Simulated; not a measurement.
# Sr4Bi4Zn2, a composed functional: a self-consistent calculation at fixed positions

Program: an electronic-structure code (development build), plane waves with its own PAW datasets. The cell is a known structure type with other elements put in, then strained and with its atoms displaced. It was generated, and needn't be a real material.

## Input

Lengths are in Å, energies in eV and positions fractional. Keys for the starting density, mixing and convergence are left out.

```yaml
crystal:
  lattice:
    - [0.097029, 0.048848, 6.816442]
    - [7.248904, -3.567895, 3.481175]
    - [7.021761, 3.311869, -3.285104]
  atoms:
    - { symbol: Sr, position: [0.26686, 0.085617, 0.647507] }
    - { symbol: Sr, position: [0.714152, 0.921276, 0.334595] }
    - { symbol: Sr, position: [0.171851, 0.667891, 0.069552] }
    - { symbol: Sr, position: [0.739191, 0.380719, 0.902551] }
    - { symbol: Bi, position: [0.302136, 0.834549, 0.395412] }
    - { symbol: Bi, position: [0.701736, 0.171064, 0.593084] }
    - { symbol: Bi, position: [0.168216, 0.438659, 0.793226] }
    - { symbol: Bi, position: [0.750107, 0.634223, 0.181592] }
    - { symbol: Zn, position: [0.185958, 0.556817, 0.442214] }
    - { symbol: Zn, position: [0.720755, 0.507202, 0.4824] }
kpoints:
  mp_grid: { grid: [4, 3, 3], shift: [0.0, 0.5, 0.5] }
magnetization:
  spin_polarized: false
scf:
  occupations: { method: fermi_dirac, width: 0.0262 }
  lower_state_search: "off"
hamiltonian:
  pseudopotentials: { kind: paw }
  xc: { exchange: { rpbe: 0.15, slater: 0.85 }, correlation: lda }
basis:
  ecutwfc: 420
```

## Result

- Free energy: -68997.3463 eV per cell, -6899.7346 eV per atom (its zero depends on the PAW datasets)
- Energy extrapolated to zero smearing: -68997.3459 eV per cell
- Valence electrons: 124
- k-points at the start of the run: 19
- Spin: not polarised

Electrons near each atom are the smooth valence density's integral over a sphere (radii in Å: Sr 1.40, Bi 1.40, Zn 1.40). The spheres may overlap, only waves up to 11 Å⁻¹ are summed, and the values aren't ionic charges.

| Atom | Electrons |
|---|---|
| Sr 1 | 7.99 |
| Sr 2 | 8.05 |
| Sr 3 | 8.02 |
| Sr 4 | 7.99 |
| Bi 5 | 13.04 |
| Bi 6 | 12.98 |
| Bi 7 | 13.01 |
| Bi 8 | 13.16 |
| Zn 9 | 11.37 |
| Zn 10 | 11.45 |

Long-wave Fourier components of the smooth valence density, as its integral over the cell times exp(-iG·r), in electrons:

| h k l | d, Å | Re | Im |
|---|---|---|---|
| 0 1 1 | 7.130 | 28.4 | -0.12 |
| 0 1 0 | 6.322 | -24.8 | 10.0 |
| 1 1 0 | 6.217 | -1.25 | 0.02 |
| 0 0 1 | 6.140 | -28.1 | -4.37 |
| 1 0 -1 | 6.081 | -0.81 | -2.73 |
| 1 0 0 | 4.894 | 1.20 | 2.89 |
| 1 1 -1 | 4.820 | -0.31 | 0.42 |
| 1 2 0 | 4.081 | 13.0 | -4.58 |
| 1 -1 -1 | 4.046 | 17.2 | 3.84 |
| 1 1 1 | 4.024 | -13.3 | 2.06 |
| 0 2 1 | 3.988 | -17.2 | 10.8 |
| 1 2 1 | 3.951 | -3.89 | -0.63 |
| 1 0 -2 | 3.911 | -16.4 | 1.16 |
| 0 1 2 | 3.853 | -16.3 | -7.97 |

This state isn't known to be the ground state.
